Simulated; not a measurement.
# GaNi, PBE: a self-consistent calculation at fixed positions

Program: an electronic-structure code (development build), plane waves with its own PAW datasets. The cell is a known structure type with other elements put in, at an estimated volume. It was generated, and needn't be a real material.

## Input

Lengths are in Å, energies in eV and positions fractional. Keys for the starting density, mixing and convergence are left out.

```yaml
crystal:
  lattice:
    - [2.911249, 0.0, 0.0]
    - [0.0, 2.911249, 0.0]
    - [0.0, 0.0, 2.911249]
  atoms:
    - { symbol: Ga, position: [0.5, 0.5, 0.5] }
    - { symbol: Ni, position: [0.0, 0.0, 0.0] }
kpoints:
  mp_grid: { grid: [6, 6, 6], shift: [0.5, 0.5, 0.5] }
magnetization:
  spin_polarized: false
scf:
  occupations: { method: fermi_dirac }
  lower_state_search: "off"
hamiltonian:
  pseudopotentials: { kind: paw }
  xc: pbe
basis:
  ecutwfc: 420
```

## Result

- Free energy: -9623.4751 eV per cell, -4811.7375 eV per atom (its zero depends on the PAW datasets)
- Energy extrapolated to zero smearing: -9623.4634 eV per cell
- Valence electrons: 31
- k-points at the start of the run: 10
- Spin: not polarised

Electrons near each atom are the smooth valence density's integral over a sphere (radii in Å: Ga 1.40, Ni 1.38). The spheres may overlap, only waves up to 11 Å⁻¹ are summed, and the values aren't ionic charges.

| Atom | Electrons |
|---|---|
| Ga 1 | 12.17 |
| Ni 2 | 17.72 |

Long-wave Fourier components of the smooth valence density, as its integral over the cell times exp(-iG·r), in electrons:

| h k l | d, Å | Re | Im |
|---|---|---|---|
| 0 0 1 | 2.911 | 4.53 | 0.00 |
| 0 1 0 | 2.911 | 4.53 | 0.00 |
| 1 0 0 | 2.911 | 4.53 | 0.00 |
| 0 1 1 | 2.059 | 17.8 | 0.00 |
| 0 1 -1 | 2.059 | 17.8 | 0.00 |
| 1 0 1 | 2.059 | 17.8 | 0.00 |
| 1 0 -1 | 2.059 | 17.8 | 0.00 |
| 1 1 0 | 2.059 | 17.8 | 0.00 |
| 1 -1 0 | 2.059 | 17.8 | 0.00 |
| 1 1 1 | 1.681 | 2.93 | 0.00 |
| 1 1 -1 | 1.681 | 2.93 | 0.00 |
| 1 -1 1 | 1.681 | 2.93 | 0.00 |
| 1 -1 -1 | 1.681 | 2.93 | 0.00 |
| 0 0 2 | 1.456 | 12.8 | 0.00 |

This state isn't known to be the ground state.
